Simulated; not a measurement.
# N2Ti2I2, r2SCAN: a self-consistent calculation at fixed positions

Program: an electronic-structure code (development build), plane waves with its own PAW datasets. The cell is strained, with displaced atoms. It was generated, and needn't be a real material.

## Input

Lengths are in Å, energies in eV and positions fractional. Keys for the starting density, mixing and convergence are left out.

```yaml
crystal:
  lattice:
    - [4.06561, -0.065152, -0.041934]
    - [-0.05811, 3.516846, 0.012029]
    - [-0.095286, 0.030644, 9.467273]
  atoms:
    - { symbol: "N", position: [0.958283, 0.99696, 0.971042] }
    - { symbol: "N", position: [0.489848, 0.479314, 0.028947] }
    - { symbol: Ti, position: [0.00039, 0.469465, 0.080414] }
    - { symbol: Ti, position: [0.528355, 0.006734, 0.899448] }
    - { symbol: I, position: [0.997245, 0.008371, 0.324443] }
    - { symbol: I, position: [0.481422, 0.50829, 0.688448] }
kpoints:
  mp_grid: { grid: [5, 5, 2], shift: [0.5, 0.0, 0.0] }
magnetization:
  spin_polarized: false
scf:
  occupations: { method: fermi_dirac, width: 0.0252 }
  lower_state_search: "off"
hamiltonian:
  pseudopotentials: { kind: paw }
  xc: r2scan
basis:
  ecutwfc: 500
```

## Result

- Free energy: -20841.6604 eV per cell, -3473.6101 eV per atom (its zero depends on the PAW datasets)
- Energy extrapolated to zero smearing: -20841.6604 eV per cell
- Valence electrons: 68
- k-points at the start of the run: 26
- Spin: not polarised

Electrons near each atom are the smooth valence density's integral over a sphere (radii in Å: N 1.02, Ti 1.40, I 1.40). The spheres may overlap, only waves up to 11 Å⁻¹ are summed, and the values aren't ionic charges.

| Atom | Electrons |
|---|---|
| N 1 | 4.98 |
| N 2 | 4.87 |
| Ti 3 | 11.15 |
| Ti 4 | 11.30 |
| I 5 | 15.12 |
| I 6 | 15.21 |

Long-wave Fourier components of the smooth valence density, as its integral over the cell times exp(-iG·r), in electrons:

| h k l | d, Å | Re | Im |
|---|---|---|---|
| 0 0 1 | 9.466 | 15.1 | 1.68 |
| 0 0 2 | 4.733 | -1.70 | 2.50 |
| 1 0 0 | 4.063 | 0.02 | 1.13 |
| 1 0 -1 | 3.761 | -0.75 | 31.5 |
| 1 0 1 | 3.707 | -0.05 | -26.4 |
| 0 1 0 | 3.515 | 0.20 | -2.34 |
| 0 1 1 | 3.302 | -2.82 | -12.3 |
| 0 1 -1 | 3.289 | 0.52 | 8.47 |
| 0 0 3 | 3.155 | 24.3 | -2.81 |
| 1 0 -2 | 3.114 | 5.53 | -3.06 |
| 1 0 2 | 3.053 | 0.20 | 6.60 |
| 0 1 2 | 2.830 | -0.54 | 27.7 |
| 0 1 -2 | 2.814 | -0.04 | -30.0 |
| 1 -1 0 | 2.702 | 11.5 | 4.96 |

This state isn't known to be the ground state.
